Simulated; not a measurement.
# RePd2F6, PBE: a self-consistent calculation at fixed positions

Program: an electronic-structure code (development build), plane waves with its own PAW datasets. The cell is a known structure type with other elements put in, then strained and with its atoms displaced. It was generated, and needn't be a real material.

## Input

Lengths are in Å, energies in eV and positions fractional. Keys for the starting density, mixing and convergence are left out.

```yaml
crystal:
  lattice:
    - [3.172994, 5.276453, -0.046023]
    - [-3.158203, 5.267913, -0.042943]
    - [-0.002397, -0.039964, 4.79201]
  atoms:
    - { symbol: Re, position: [0.996646, 0.001554, 0.00086] }
    - { symbol: Pd, position: [0.667073, 0.664247, 0.68691] }
    - { symbol: Pd, position: [0.348653, 0.316868, 0.2859] }
    - { symbol: F, position: [0.303763, 0.850548, 0.22671] }
    - { symbol: F, position: [0.839576, 0.305427, 0.238379] }
    - { symbol: F, position: [0.856972, 0.838621, 0.246985] }
    - { symbol: F, position: [0.168749, 0.153237, 0.769063] }
    - { symbol: F, position: [0.165693, 0.677653, 0.767258] }
    - { symbol: F, position: [0.673647, 0.161236, 0.76779] }
kpoints:
  mp_grid: { grid: [4, 4, 4], shift: [0.0, 0.5, 0.0] }
magnetization:
  spin_polarized: false
scf:
  occupations: { method: fermi_dirac }
  lower_state_search: "off"
hamiltonian:
  pseudopotentials: { kind: paw }
  xc: pbe
basis:
  ecutwfc: 420
```

## Result

- Free energy: -29656.4164 eV per cell, -3295.1574 eV per atom (its zero depends on the PAW datasets)
- Energy extrapolated to zero smearing: -29656.0767 eV per cell
- Valence electrons: 93
- k-points at the start of the run: 32
- Spin: not polarised

Electrons near each atom are the smooth valence density's integral over a sphere (radii in Å: Re 1.40, Pd 1.40, F 0.96). The spheres may overlap, only waves up to 11 Å⁻¹ are summed, and the values aren't ionic charges.

| Atom | Electrons |
|---|---|
| Re 1 | 13.53 |
| Pd 2 | 16.72 |
| Pd 3 | 16.71 |
| F 4 | 6.65 |
| F 5 | 6.64 |
| F 6 | 6.64 |
| F 7 | 6.62 |
| F 8 | 6.61 |
| F 9 | 6.62 |

Long-wave Fourier components of the smooth valence density, as its integral over the cell times exp(-iG·r), in electrons:

| h k l | d, Å | Re | Im |
|---|---|---|---|
| 1 0 0 | 5.434 | 3.98 | -0.01 |
| 0 1 0 | 5.421 | 6.95 | -1.32 |
| 1 1 0 | 5.272 | 5.94 | 0.80 |
| 0 0 1 | 4.792 | 5.75 | -0.83 |
| 1 0 -1 | 3.611 | 25.8 | -2.36 |
| 0 1 -1 | 3.604 | 27.4 | -0.21 |
| 1 0 1 | 3.577 | 2.01 | -3.15 |
| 0 1 1 | 3.576 | 0.56 | -3.67 |
| 1 1 -1 | 3.576 | 1.30 | 2.27 |
| 1 1 1 | 3.517 | 27.0 | 0.75 |
| 1 -1 0 | 3.166 | 21.6 | -3.97 |
| 2 1 0 | 3.076 | 21.4 | -0.13 |
| 1 2 0 | 3.069 | 21.3 | 0.98 |
| 2 0 0 | 2.717 | -17.3 | 0.94 |

This state isn't known to be the ground state.
